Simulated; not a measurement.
# As2Li2O6, r2SCAN: a self-consistent calculation at fixed positions

Program: an electronic-structure code (development build), plane waves with its own PAW datasets. The cell is strained, with displaced atoms. It was generated, and needn't be a real material.

## Input

Lengths are in Å, energies in eV and positions fractional. Keys for the starting density, mixing and convergence are left out.

```yaml
crystal:
  lattice:
    - [2.455067, 4.127665, 0.013984]
    - [-2.248844, 4.008602, 0.054591]
    - [-0.108746, -2.673084, 4.580424]
  atoms:
    - { symbol: As, position: [0.324508, 0.359427, 0.022247] }
    - { symbol: As, position: [0.659589, 0.642724, 0.974875] }
    - { symbol: Li, position: [0.141339, 0.137263, 0.426796] }
    - { symbol: Li, position: [0.871161, 0.856192, 0.595279] }
    - { symbol: O, position: [0.279413, 0.554893, 0.768667] }
    - { symbol: O, position: [0.94748, 0.288263, 0.776165] }
    - { symbol: O, position: [0.563482, 0.914339, 0.787615] }
    - { symbol: O, position: [0.700333, 0.428546, 0.19023] }
    - { symbol: O, position: [0.067375, 0.680627, 0.206701] }
    - { symbol: O, position: [0.45522, 0.064254, 0.208871] }
kpoints:
  mp_grid: { grid: [5, 5, 4], shift: [0.0, 0.0, 0.0] }
magnetization:
  spin_polarized: false
scf:
  occupations: { method: fermi_dirac, width: 0.0343 }
  lower_state_search: "off"
hamiltonian:
  pseudopotentials: { kind: paw }
  xc: r2scan
basis:
  ecutwfc: 500
```

## Result

- Free energy: -13551.0928 eV per cell, -1355.1093 eV per atom (its zero depends on the PAW datasets)
- Energy extrapolated to zero smearing: -13551.0928 eV per cell
- Valence electrons: 72
- k-points at the start of the run: 51
- Spin: not polarised

Electrons near each atom are the smooth valence density's integral over a sphere (radii in Å: As 1.40, Li 1.40, O 0.95). The spheres may overlap, only waves up to 11 Å⁻¹ are summed, and the values aren't ionic charges.

| Atom | Electrons |
|---|---|
| As 1 | 17.42 |
| As 2 | 17.22 |
| Li 3 | 3.28 |
| Li 4 | 3.66 |
| O 5 | 5.92 |
| O 6 | 5.93 |
| O 7 | 5.96 |
| O 8 | 6.01 |
| O 9 | 6.02 |
| O 10 | 5.95 |

Long-wave Fourier components of the smooth valence density, as the integral over the cell of the density times exp(-iG·r), in electrons:

| h k l | d, Å | Re | Im |
|---|---|---|---|
| 0 0 1 | 4.602 | 27.4 | 1.06 |
| 1 0 0 | 3.976 | -11.0 | -0.72 |
| 1 1 -1 | 3.880 | -12.7 | -0.33 |
| 0 1 0 | 3.850 | -14.9 | -0.05 |
| 1 0 -1 | 3.574 | -11.9 | -0.32 |
| 1 1 0 | 3.529 | -11.9 | 0.31 |
| 0 1 -1 | 3.414 | -13.0 | -0.06 |
| 1 0 1 | 2.647 | -13.2 | 1.32 |
| 0 1 1 | 2.639 | -16.3 | 0.17 |
| 1 1 -2 | 2.608 | -12.6 | -0.37 |
| 2 1 -1 | 2.400 | 9.54 | 1.52 |
| 1 -1 0 | 2.349 | 8.49 | 2.08 |
| 1 0 -2 | 2.308 | -4.20 | 0.33 |
| 1 1 1 | 2.303 | -2.93 | -0.46 |

This state isn't known to be the ground state.
